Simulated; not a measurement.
# NNd3, r2SCAN: a self-consistent calculation at fixed positions

Program: an electronic-structure code (development build), plane waves with its own PAW datasets. The system is an isolated atom, molecule or cluster in a periodic box.

## Input

Lengths are in Å, energies in eV and positions fractional. Keys for the starting density, mixing and convergence are left out.

```yaml
crystal:
  lattice:
    - [11.887493, 0.0, 0.0]
    - [0.0, 11.887493, 0.0]
    - [0.0, 0.0, 11.887493]
  atoms:
    - { symbol: "N", position: [0.5, 0.5, 0.5] }
    - { symbol: Nd, position: [0.5, 0.5, 0.70398645] }
    - { symbol: Nd, position: [0.5, 0.29601355, 0.5] }
    - { symbol: Nd, position: [0.5, 0.70398645, 0.5] }
kpoints:
  mp_grid: { grid: [1, 1, 1], shift: [0.0, 0.0, 0.0] }
magnetization:
  spin_polarized: false
scf:
  occupations: { method: fermi_dirac }
hamiltonian:
  pseudopotentials: { kind: paw }
  xc: r2scan
basis:
  ecutwfc: 500
```

## Result

- Free energy: -22406.2576 eV per cell, -5601.5644 eV per atom (its zero depends on the PAW datasets)
- Energy extrapolated to zero smearing: -22405.6109 eV per cell
- Valence electrons: 47
- k-points at the start of the run: 1 (the crystal's symmetry wasn't imposed)
- Spin: not polarised

Electrons near each atom are the smooth valence density's integral over a sphere (radii in Å: N 1.02, Nd 1.40). The spheres may overlap, only waves up to 11 Å⁻¹ are summed, and the values aren't ionic charges.

| Atom | Electrons |
|---|---|
| N 1 | 4.65 |
| Nd 2 | 11.55 |
| Nd 3 | 11.50 |
| Nd 4 | 11.50 |

Long-wave Fourier components of the smooth valence density, as its integral over the cell times exp(-iG·r), in electrons:

| h k l | d, Å | Re | Im |
|---|---|---|---|
| 0 0 1 | 11.887 | -35.0 | 12.6 |
| 0 1 0 | 11.887 | -25.6 | 0.00 |
| 1 0 0 | 11.887 | -44.3 | -0.01 |
| 0 1 1 | 8.406 | 15.9 | -11.7 |
| 0 1 -1 | 8.406 | 15.9 | 11.7 |
| 1 0 1 | 8.406 | 33.2 | -11.9 |
| 1 0 -1 | 8.406 | 33.2 | 11.9 |
| 1 1 0 | 8.406 | 24.4 | 0.01 |
| 1 -1 0 | 8.406 | 24.4 | 0.01 |
| 1 1 1 | 6.863 | -15.2 | 11.1 |
| 1 1 -1 | 6.863 | -15.1 | -11.1 |
| 1 -1 1 | 6.863 | -15.2 | 11.1 |
| 1 -1 -1 | 6.863 | -15.1 | -11.1 |
| 0 0 2 | 5.944 | 17.3 | -6.46 |

This state isn't known to be the ground state.
